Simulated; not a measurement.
# O, a composed functional: a self-consistent calculation at fixed positions

Program: an electronic-structure code (development build), plane waves with its own PAW datasets. The system is an isolated atom, molecule or cluster in a periodic box.

## Input

Lengths are in Å, energies in eV and positions fractional. Keys for the starting density, mixing and convergence are left out.

```yaml
crystal:
  lattice:
    - [9.131801, 0.0, 0.0]
    - [0.0, 9.585553, 0.0]
    - [0.0, 0.0, 9.376888]
  atoms:
    - { symbol: O, position: [0.5, 0.5, 0.5], spin: 1.0 }
kpoints:
  mp_grid: { grid: [1, 1, 1], shift: [0.0, 0.0, 0.0] }
magnetization:
  spin_polarized: true
scf:
  occupations: { method: fermi_dirac }
hamiltonian:
  pseudopotentials: { kind: paw }
  xc: { exchange: { rpw86: 0.89, pbe: 0.11 }, correlation: pbe }
basis:
  ecutwfc: 420
total_charge: -1
```

## Result

- Free energy: -570.9692 eV per cell, -570.9692 eV per atom (its zero depends on the PAW datasets)
- Energy extrapolated to zero smearing: -570.9416 eV per cell
- Valence electrons: 7
- k-points at the start of the run: 1 (the crystal's symmetry wasn't imposed)
- Spin: collinear
- Total spin moment of the cell: about 1.1 μB

Electrons near each atom are the smooth valence density's integral over a sphere (radii in Å: O 0.95). The spheres may overlap, only waves up to 11 Å⁻¹ are summed, and the values aren't ionic charges. The spin moments are the program's own, from other spheres that don't overlap.

| Atom | Electrons | Spin moment, μB |
|---|---|---|
| O 1 | 5.26 | 1.06 |

Long-wave Fourier components of the smooth valence density, as its integral over the cell times exp(-iG·r), in electrons:

| h k l | d, Å | Re | Im |
|---|---|---|---|
| 0 1 0 | 9.586 | -6.50 | 0.00 |
| 0 0 1 | 9.377 | -6.49 | 0.00 |
| 1 0 0 | 9.132 | -6.56 | 0.00 |
| 0 1 1 | 6.703 | 6.15 | 0.00 |
| 0 1 -1 | 6.703 | 6.15 | 0.00 |
| 1 1 0 | 6.612 | 6.21 | 0.00 |
| 1 -1 0 | 6.612 | 6.21 | 0.00 |
| 1 0 1 | 6.542 | 6.17 | 0.00 |
| 1 0 -1 | 6.542 | 6.22 | 0.00 |
| 1 1 1 | 5.404 | -5.85 | 0.00 |
| 1 1 -1 | 5.404 | -5.90 | 0.00 |
| 1 -1 1 | 5.404 | -5.85 | 0.00 |
| 1 -1 -1 | 5.404 | -5.89 | 0.00 |
| 0 2 0 | 4.793 | 5.55 | 0.00 |

This state isn't known to be the ground state.
